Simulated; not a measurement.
# V2Ti4O8, PBE +U: a self-consistent calculation at fixed positions

Program: an electronic-structure code (development build), plane waves with its own PAW datasets. The cell is a known structure type with other elements put in, at an estimated volume. It was generated, and needn't be a real material.

## Input

Lengths are in Å, energies in eV and positions fractional. Keys for the starting density, mixing and convergence are left out.

```yaml
crystal:
  lattice:
    - [0.0, 4.27301921, 4.27301921]
    - [4.27301921, 0.0, 4.27301921]
    - [4.27301921, 4.27301921, 0.0]
  atoms:
    - { symbol: V, position: [0.125, 0.125, 0.125], spin: 2.0 }
    - { symbol: V, position: [0.875, 0.875, 0.875], spin: -2.0 }
    - { symbol: Ti, position: [0.5, 0.5, 0.5], spin: 1.0 }
    - { symbol: Ti, position: [0.0, 0.5, 0.5], spin: -1.0 }
    - { symbol: Ti, position: [0.5, 0.5, 0.0], spin: 1.0 }
    - { symbol: Ti, position: [0.5, 0.0, 0.5], spin: -1.0 }
    - { symbol: O, position: [0.26265, 0.26265, 0.26265] }
    - { symbol: O, position: [0.28795, 0.73735, 0.73735] }
    - { symbol: O, position: [0.26265, 0.26265, 0.71205] }
    - { symbol: O, position: [0.73735, 0.28795, 0.73735] }
    - { symbol: O, position: [0.71205, 0.26265, 0.26265] }
    - { symbol: O, position: [0.73735, 0.73735, 0.73735] }
    - { symbol: O, position: [0.26265, 0.71205, 0.26265] }
    - { symbol: O, position: [0.73735, 0.73735, 0.28795] }
kpoints:
  mp_grid: { grid: [4, 4, 4], shift: [0.0, 0.0, 0.0] }
magnetization:
  spin_polarized: true
scf:
  occupations: { method: fermi_dirac }
hamiltonian:
  pseudopotentials: { kind: paw }
  xc: pbe
  hubbard:
    projectors: all-electron-ortho-atomic
    sites:
      - { species: Ti, l: d, u_eff: 6.89 }
      - { species: V, l: d, u_eff: 6.09 }
basis:
  ecutwfc: 420
```

## Result

- Free energy: -20354.3501 eV per cell, -1453.8821 eV per atom (its zero depends on the PAW datasets)
- Energy extrapolated to zero smearing: -20354.3501 eV per cell
- Valence electrons: 122
- k-points at the start of the run: 36 (the crystal's symmetry wasn't imposed)
- Spin: collinear
- Total spin moment of the cell: about 0.0 μB

Electrons near each atom are the smooth valence density's integral over a sphere (radii in Å: V 1.40, Ti 1.40, O 0.95). The spheres may overlap, only waves up to 11 Å⁻¹ are summed, and the values aren't ionic charges. The spin moments are the program's own, from other spheres that don't overlap.

| Atom | Electrons | Spin moment, μB |
|---|---|---|
| V 1 | 12.28 | 2.18 |
| V 2 | 12.28 | -2.18 |
| Ti 3 | 11.57 | 0.72 |
| Ti 4 | 11.57 | -0.72 |
| Ti 5 | 11.57 | 0.72 |
| Ti 6 | 11.57 | -0.72 |
| O 7 | 5.86 | -0.02 |
| O 8 | 5.86 | -0.01 |
| O 9 | 5.86 | 0.01 |
| O 10 | 5.86 | 0.02 |
| O 11 | 5.86 | -0.01 |
| O 12 | 5.86 | -0.02 |
| O 13 | 5.86 | 0.02 |
| O 14 | 5.86 | 0.01 |

Long-wave Fourier components of the smooth valence density, as its integral over the cell times exp(-iG·r), in electrons:

| h k l | d, Å | Re | Im |
|---|---|---|---|
| 0 0 1 | 4.934 | -9.16 | 0.00 |
| 0 1 0 | 4.934 | -9.24 | 0.04 |
| 1 0 0 | 4.934 | -9.16 | 0.00 |
| 1 1 1 | 4.934 | 9.24 | -0.04 |
| 1 0 1 | 4.273 | 0.09 | 0.00 |
| 0 1 -1 | 3.022 | 17.6 | 0.06 |
| 1 0 -1 | 3.022 | 17.8 | 0.00 |
| 1 1 2 | 3.022 | -17.6 | -0.06 |
| 1 2 1 | 3.022 | -17.6 | -0.12 |
| 1 -1 0 | 3.022 | 17.6 | -0.06 |
| 2 1 1 | 3.022 | -17.6 | -0.06 |
| 1 2 2 | 2.577 | -22.1 | -0.07 |
| 2 1 2 | 2.577 | -22.1 | -0.07 |
| 0 1 2 | 2.577 | -22.0 | 0.00 |

This state isn't known to be the ground state.
